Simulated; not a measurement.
# SmAl2Si2, PBE: a self-consistent calculation at fixed positions

Program: an electronic-structure code (development build), plane waves with its own PAW datasets. The cell is strained, with displaced atoms. It was generated, and needn't be a real material.

## Input

Lengths are in Å, energies in eV and positions fractional. Keys for the starting density, mixing and convergence are left out.

```yaml
crystal:
  lattice:
    - [4.154105, 0.050769, -0.074069]
    - [-2.033085, 3.529285, 0.018205]
    - [-0.118506, -0.034787, 6.676267]
  atoms:
    - { symbol: Sm, position: [0.004861, 0.999955, 0.998089] }
    - { symbol: Al, position: [0.33869, 0.655514, 0.642453] }
    - { symbol: Al, position: [0.675467, 0.346594, 0.360369] }
    - { symbol: Si, position: [0.319791, 0.651585, 0.26707] }
    - { symbol: Si, position: [0.660079, 0.32427, 0.742583] }
kpoints:
  mp_grid: { grid: [5, 5, 3], shift: [0.0, 0.5, 0.5] }
magnetization:
  spin_polarized: true
scf:
  occupations: { method: fermi_dirac }
hamiltonian:
  pseudopotentials: { kind: paw }
  xc: pbe
basis:
  ecutwfc: 420
```

## Result

- Free energy: -10592.8603 eV per cell, -2118.5721 eV per atom (its zero depends on the PAW datasets)
- Energy extrapolated to zero smearing: -10592.7349 eV per cell
- Valence electrons: 30
- k-points at the start of the run: 38
- Spin: collinear
- Total spin moment of the cell: about 5.8 μB

Electrons near each atom are the smooth valence density's integral over a sphere (radii in Å: Sm 1.40, Al 1.40, Si 1.40). The spheres may overlap, only waves up to 11 Å⁻¹ are summed, and the values aren't ionic charges. The spin moments are the program's own, from other spheres that don't overlap.

| Atom | Electrons | Spin moment, μB |
|---|---|---|
| Sm 1 | 13.84 | 5.50 |
| Al 2 | 2.27 | 0.00 |
| Al 3 | 2.25 | 0.00 |
| Si 4 | 3.60 | -0.02 |
| Si 5 | 3.60 | -0.02 |

Long-wave Fourier components of the smooth valence density, as the integral over the cell of the density times exp(-iG·r), in electrons:

| h k l | d, Å | Re | Im |
|---|---|---|---|
| 0 0 1 | 6.673 | 10.6 | 0.21 |
| 1 0 0 | 3.623 | 7.64 | -0.39 |
| 0 1 0 | 3.554 | 7.32 | -0.13 |
| 1 -1 0 | 3.547 | 7.61 | -0.26 |
| 0 0 2 | 3.336 | 6.38 | 0.42 |
| 1 0 -1 | 3.233 | 11.4 | -0.13 |
| 1 -1 -1 | 3.166 | 8.20 | -0.48 |
| 0 1 -1 | 3.150 | 8.24 | -0.34 |
| 1 0 1 | 3.137 | 8.12 | -0.30 |
| 0 1 1 | 3.124 | 11.0 | 0.22 |
| 1 -1 1 | 3.100 | 10.7 | -0.24 |
| 1 0 -2 | 2.499 | 7.77 | -0.36 |
| 1 -1 -2 | 2.462 | 7.50 | -0.34 |
| 0 1 -2 | 2.445 | 7.47 | -0.06 |

This state isn't known to be the ground state. An open f shell has many self-consistent states, and a run often ends in a higher one.
